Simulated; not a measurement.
# Cl2O2Cs2, PBE: a self-consistent calculation at fixed positions

Program: an electronic-structure code (development build), plane waves with its own PAW datasets. The cell is a known structure type with other elements put in, then strained and with its atoms displaced. It was generated, and needn't be a real material.

## Input

Lengths are in Å, energies in eV and positions fractional. Keys for the starting density, mixing and convergence are left out.

```yaml
crystal:
  lattice:
    - [4.547473, -0.283743, -0.018111]
    - [-0.283743, 4.64839, -0.044096]
    - [-0.030698, -0.074743, 7.381513]
  atoms:
    - { symbol: Cl, position: [0.009333, 0.513648, 0.649705] }
    - { symbol: Cl, position: [0.519573, 0.979604, 0.375082] }
    - { symbol: O, position: [0.988974, 0.013652, 0.988014] }
    - { symbol: O, position: [0.491499, 0.47347, 0.999284] }
    - { symbol: Cs, position: [0.028254, 0.54806, 0.200569] }
    - { symbol: Cs, position: [0.487431, 0.009211, 0.815643] }
kpoints:
  mp_grid: { grid: [4, 4, 3], shift: [0.0, 0.0, 0.5] }
magnetization:
  spin_polarized: false
scf:
  occupations: { method: fermi_dirac }
  lower_state_search: "off"
hamiltonian:
  pseudopotentials: { kind: paw }
  xc: pbe
basis:
  ecutwfc: 420
```

## Result

- Free energy: -14630.7696 eV per cell, -2438.4616 eV per atom (its zero depends on the PAW datasets)
- Energy extrapolated to zero smearing: -14630.5283 eV per cell
- Valence electrons: 44
- k-points at the start of the run: 26
- Spin: not polarised

Electrons near each atom are the smooth valence density's integral over a sphere (radii in Å: Cl 1.28, O 0.95, Cs 1.40). The spheres may overlap, only waves up to 11 Å⁻¹ are summed, and the values aren't ionic charges.

| Atom | Electrons |
|---|---|
| Cl 1 | 6.03 |
| Cl 2 | 6.06 |
| O 3 | 5.29 |
| O 4 | 5.29 |
| Cs 5 | 6.70 |
| Cs 6 | 6.68 |

Long-wave Fourier components of the smooth valence density, as its integral over the cell times exp(-iG·r), in electrons:

| h k l | d, Å | Re | Im |
|---|---|---|---|
| 0 0 1 | 7.380 | 8.46 | 0.82 |
| 0 1 0 | 4.621 | 0.24 | 1.10 |
| 1 0 0 | 4.522 | -0.02 | -0.94 |
| 0 1 -1 | 3.953 | -1.70 | -3.29 |
| 0 1 1 | 3.881 | 1.59 | -0.06 |
| 1 0 -1 | 3.873 | -0.07 | 0.43 |
| 1 0 1 | 3.838 | 0.28 | -1.46 |
| 0 0 2 | 3.690 | 2.09 | 1.65 |
| 1 -1 0 | 3.451 | -6.29 | 0.12 |
| 1 -1 1 | 3.135 | 12.0 | -0.65 |
| 1 -1 -1 | 3.117 | 10.6 | -0.75 |
| 1 1 0 | 3.050 | -4.21 | 2.74 |
| 0 1 -2 | 2.913 | 0.83 | -12.4 |
| 1 0 -2 | 2.873 | -0.65 | 9.90 |

This state isn't known to be the ground state.
